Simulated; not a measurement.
# O6Ca2Pt2, r2SCAN: a self-consistent calculation at fixed positions

Program: an electronic-structure code (development build), plane waves with its own PAW datasets. The cell is a crystal's, with a point defect. It was generated, and needn't be a real material.

## Input

Lengths are in Å, energies in eV and positions fractional. Keys for the starting density, mixing and convergence are left out.

```yaml
crystal:
  lattice:
    - [3.020169, 0.02716, 0.022198]
    - [1.466986, -4.852719, 0.041994]
    - [-0.052212, 0.045794, -7.220141]
  atoms:
    - { symbol: O, position: [0.913935, 0.161749, 0.751357] }
    - { symbol: O, position: [0.104316, 0.832454, 0.253455] }
    - { symbol: Ca, position: [0.285829, 0.494938, 0.747704] }
    - { symbol: Ca, position: [0.751267, 0.496235, 0.24546] }
    - { symbol: O, position: [0.632869, 0.754934, 0.952781] }
    - { symbol: O, position: [0.373532, 0.254971, 0.456659] }
    - { symbol: O, position: [0.391605, 0.247291, 0.039136] }
    - { symbol: Pt, position: [0.612545, 0.75467, 0.542175] }
    - { symbol: Pt, position: [0.00185, 0.992129, 0.99878] }
    - { symbol: O, position: [0.991104, 0.003567, 0.499113] }
kpoints:
  mp_grid: { grid: [6, 4, 3], shift: [0.5, 0.0, 0.5] }
magnetization:
  spin_polarized: false
scf:
  occupations: { method: fermi_dirac }
  lower_state_search: "off"
hamiltonian:
  pseudopotentials: { kind: paw }
  xc: r2scan
basis:
  ecutwfc: 500
```

## Result

- Free energy: -32118.2885 eV per cell, -3211.8288 eV per atom (its zero depends on the PAW datasets)
- Energy extrapolated to zero smearing: -32118.2335 eV per cell
- Valence electrons: 92
- k-points at the start of the run: 36
- Spin: not polarised

Electrons near each atom are the smooth valence density's integral over a sphere (radii in Å: O 0.95, Ca 1.40, Pt 1.40). The spheres may overlap, only waves up to 11 Å⁻¹ are summed, and the values aren't ionic charges.

| Atom | Electrons |
|---|---|
| O 1 | 5.66 |
| O 2 | 5.67 |
| Ca 3 | 9.10 |
| Ca 4 | 8.90 |
| O 5 | 5.85 |
| O 6 | 5.50 |
| O 7 | 5.80 |
| Pt 8 | 17.42 |
| Pt 9 | 17.90 |
| O 10 | 5.51 |

Long-wave Fourier components of the smooth valence density, as the integral over the cell of the density times exp(-iG·r), in electrons:

| h k l | d, Å | Re | Im |
|---|---|---|---|
| 0 0 1 | 7.219 | 0.34 | 3.11 |
| 0 1 0 | 4.865 | 10.2 | 9.40 |
| 0 1 -1 | 4.059 | 6.95 | -7.82 |
| 0 1 1 | 4.011 | 9.41 | -6.99 |
| 0 0 2 | 3.610 | 17.3 | -3.38 |
| 0 1 -2 | 2.917 | 18.3 | 5.12 |
| 1 0 0 | 2.899 | 2.91 | 4.12 |
| 0 1 2 | 2.881 | 24.0 | 6.27 |
| 1 1 0 | 2.869 | 7.07 | -4.04 |
| 1 0 -1 | 2.700 | 8.35 | -0.91 |
| 1 1 -1 | 2.683 | 11.5 | 5.06 |
| 1 0 1 | 2.680 | 11.3 | -5.05 |
| 1 1 1 | 2.650 | 6.56 | 4.16 |
| 0 2 0 | 2.433 | -2.53 | 1.86 |

This state isn't known to be the ground state.
